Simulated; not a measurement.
# K2Sb2Mn2, PBE: a self-consistent calculation at fixed positions

Program: an electronic-structure code (development build), plane waves with its own PAW datasets. The cell is strained, with displaced atoms. It was generated, and needn't be a real material.

## Input

Lengths are in Å, energies in eV and positions fractional. Keys for the starting density, mixing and convergence are left out.

```yaml
crystal:
  lattice:
    - [4.585401, -0.002937, 0.085448]
    - [-0.002937, 4.433694, 0.023445]
    - [0.149908, 0.041132, 7.854347]
  atoms:
    - { symbol: K, position: [0.997833, 0.519182, 0.65379] }
    - { symbol: K, position: [0.533982, 0.000374, 0.334843] }
    - { symbol: Sb, position: [0.989129, 0.488447, 0.204079] }
    - { symbol: Sb, position: [0.507993, 0.976122, 0.790159] }
    - { symbol: Mn, position: [0.014706, 0.980117, 0.008726] }
    - { symbol: Mn, position: [0.493243, 0.497811, 0.992235] }
kpoints:
  mp_grid: { grid: [4, 4, 3], shift: [0.0, 0.5, 0.5] }
magnetization:
  spin_polarized: false
scf:
  occupations: { method: fermi_dirac }
  lower_state_search: "off"
hamiltonian:
  pseudopotentials: { kind: paw }
  xc: pbe
basis:
  ecutwfc: 420
```

## Result

- Free energy: -23840.3807 eV per cell, -3973.3968 eV per atom (its zero depends on the PAW datasets)
- Energy extrapolated to zero smearing: -23840.2001 eV per cell
- Valence electrons: 78
- k-points at the start of the run: 24
- Spin: not polarised

Electrons near each atom are the smooth valence density's integral over a sphere (radii in Å: K 1.40, Sb 1.40, Mn 1.40). The spheres may overlap, only waves up to 11 Å⁻¹ are summed, and the values aren't ionic charges.

| Atom | Electrons |
|---|---|
| K 1 | 7.90 |
| K 2 | 7.91 |
| Sb 3 | 13.22 |
| Sb 4 | 13.20 |
| Mn 5 | 14.18 |
| Mn 6 | 14.18 |

Long-wave Fourier components of the smooth valence density, as its integral over the cell times exp(-iG·r), in electrons:

| h k l | d, Å | Re | Im |
|---|---|---|---|
| 0 0 1 | 7.850 | 27.0 | -0.26 |
| 1 0 0 | 4.583 | 0.10 | 1.21 |
| 0 1 0 | 4.434 | -0.15 | 3.06 |
| 1 0 1 | 4.024 | 1.11 | -13.9 |
| 0 0 2 | 3.925 | -0.11 | -1.19 |
| 1 0 -1 | 3.894 | -1.31 | 9.70 |
| 0 1 1 | 3.878 | -2.97 | 10.1 |
| 0 1 -1 | 3.843 | 2.66 | -7.83 |
| 1 -1 0 | 3.189 | -7.76 | 0.30 |
| 1 1 0 | 3.184 | -7.57 | 0.39 |
| 1 0 2 | 3.038 | 0.06 | -23.3 |
| 1 1 1 | 2.986 | 21.5 | -0.58 |
| 1 -1 1 | 2.974 | 20.8 | -1.46 |
| 0 1 2 | 2.954 | -1.25 | 16.0 |

This state isn't known to be the ground state.
